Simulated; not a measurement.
# NiZn, a composed functional: a self-consistent calculation at fixed positions

Program: an electronic-structure code (development build), plane waves with its own PAW datasets. The cell is a known structure type with other elements put in, at an estimated volume. It was generated, and needn't be a real material.

## Input

Lengths are in Å, energies in eV and positions fractional. Keys for the starting density, mixing and convergence are left out.

```yaml
crystal:
  lattice:
    - [2.954263, 0.0, 0.0]
    - [0.0, 2.954263, 0.0]
    - [0.0, 0.0, 2.954263]
  atoms:
    - { symbol: Ni, position: [0.5, 0.5, 0.5] }
    - { symbol: Zn, position: [0.0, 0.0, 0.0] }
kpoints:
  mp_grid: { grid: [6, 6, 6], shift: [0.5, 0.5, 0.5] }
magnetization:
  spin_polarized: false
scf:
  occupations: { method: fermi_dirac }
  lower_state_search: "off"
hamiltonian:
  pseudopotentials: { kind: paw }
  xc: { exchange: r2scan, correlation: pbe }
basis:
  ecutwfc: 500
```

## Result

- Free energy: -9170.0791 eV per cell, -4585.0395 eV per atom (its zero depends on the PAW datasets)
- Energy extrapolated to zero smearing: -9170.0509 eV per cell
- Valence electrons: 30
- k-points at the start of the run: 10
- Spin: not polarised

Electrons near each atom are the smooth valence density's integral over a sphere (radii in Å: Ni 1.38, Zn 1.40). The spheres may overlap, only waves up to 11 Å⁻¹ are summed, and the values aren't ionic charges.

| Atom | Electrons |
|---|---|
| Ni 1 | 17.76 |
| Zn 2 | 11.63 |

Long-wave Fourier components of the smooth valence density, as its integral over the cell times exp(-iG·r), in electrons:

| h k l | d, Å | Re | Im |
|---|---|---|---|
| 0 0 1 | 2.954 | -5.17 | 0.00 |
| 0 1 0 | 2.954 | -5.17 | 0.00 |
| 1 0 0 | 2.954 | -5.17 | 0.00 |
| 0 1 1 | 2.089 | 17.5 | 0.00 |
| 0 1 -1 | 2.089 | 17.5 | 0.00 |
| 1 0 1 | 2.089 | 17.5 | 0.00 |
| 1 0 -1 | 2.089 | 17.5 | 0.00 |
| 1 1 0 | 2.089 | 17.5 | 0.00 |
| 1 -1 0 | 2.089 | 17.5 | 0.00 |
| 1 1 1 | 1.706 | -3.55 | 0.00 |
| 1 1 -1 | 1.706 | -3.55 | 0.00 |
| 1 -1 1 | 1.706 | -3.55 | 0.00 |
| 1 -1 -1 | 1.706 | -3.55 | 0.00 |
| 0 0 2 | 1.477 | 12.5 | 0.00 |

This state isn't known to be the ground state.
